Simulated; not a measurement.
# Li2Ga4Pd2, PBE: a self-consistent calculation at fixed positions

Program: an electronic-structure code (development build), plane waves with its own PAW datasets. The cell is strained, with displaced atoms. It was generated, and needn't be a real material.

## Input

Lengths are in Å, energies in eV and positions fractional. Keys for the starting density, mixing and convergence are left out.

```yaml
crystal:
  lattice:
    - [-2.959544, 0.072498, 3.001469]
    - [2.967508, 0.020582, 3.009433]
    - [-0.051916, 5.669511, 0.093081]
  atoms:
    - { symbol: Li, position: [0.00919, 0.953667, 0.019225] }
    - { symbol: Li, position: [0.503413, 0.524062, 0.500204] }
    - { symbol: Ga, position: [0.011749, 0.523891, 0.22778] }
    - { symbol: Ga, position: [0.486929, 0.9765, 0.726683] }
    - { symbol: Ga, position: [0.949273, 0.428875, 0.751249] }
    - { symbol: Ga, position: [0.461212, 0.008926, 0.225999] }
    - { symbol: Pd, position: [0.046978, 0.005641, 0.504197] }
    - { symbol: Pd, position: [0.436411, 0.466383, 0.981728] }
kpoints:
  mp_grid: { grid: [4, 4, 3], shift: [0.5, 0.0, 0.0] }
magnetization:
  spin_polarized: false
scf:
  occupations: { method: fermi_dirac }
  lower_state_search: "off"
hamiltonian:
  pseudopotentials: { kind: paw }
  xc: pbe
basis:
  ecutwfc: 420
```

## Result

- Free energy: -29488.5173 eV per cell, -3686.0647 eV per atom (its zero depends on the PAW datasets)
- Energy extrapolated to zero smearing: -29488.4820 eV per cell
- Valence electrons: 94
- k-points at the start of the run: 24
- Spin: not polarised

Electrons near each atom are the smooth valence density's integral over a sphere (radii in Å: Li 1.40, Ga 1.40, Pd 1.40). The spheres may overlap, only waves up to 11 Å⁻¹ are summed, and the values aren't ionic charges.

| Atom | Electrons |
|---|---|
| Li 1 | 3.52 |
| Li 2 | 3.34 |
| Ga 3 | 12.49 |
| Ga 4 | 12.50 |
| Ga 5 | 12.50 |
| Ga 6 | 12.49 |
| Pd 7 | 17.79 |
| Pd 8 | 17.87 |

Long-wave Fourier components of the smooth valence density, as its integral over the cell times exp(-iG·r), in electrons:

| h k l | d, Å | Re | Im |
|---|---|---|---|
| 0 0 1 | 5.667 | 1.62 | 2.05 |
| 0 1 0 | 4.226 | 1.28 | -4.53 |
| 1 0 0 | 4.213 | 0.30 | -10.7 |
| 1 0 1 | 3.439 | -23.2 | -3.63 |
| 0 1 1 | 3.403 | -18.5 | -2.72 |
| 0 1 -1 | 3.372 | -26.5 | -1.37 |
| 1 0 -1 | 3.325 | -13.5 | 0.21 |
| 1 1 0 | 3.004 | -8.91 | -5.07 |
| 1 -1 0 | 2.963 | -9.45 | -2.84 |
| 0 0 2 | 2.833 | -8.57 | -6.01 |
| 1 1 1 | 2.690 | 4.92 | 13.8 |
| 1 -1 1 | 2.645 | -6.20 | 4.10 |
| 1 1 -1 | 2.620 | -10.1 | 7.14 |
| 1 -1 -1 | 2.607 | 3.71 | 2.37 |

This state isn't known to be the ground state.
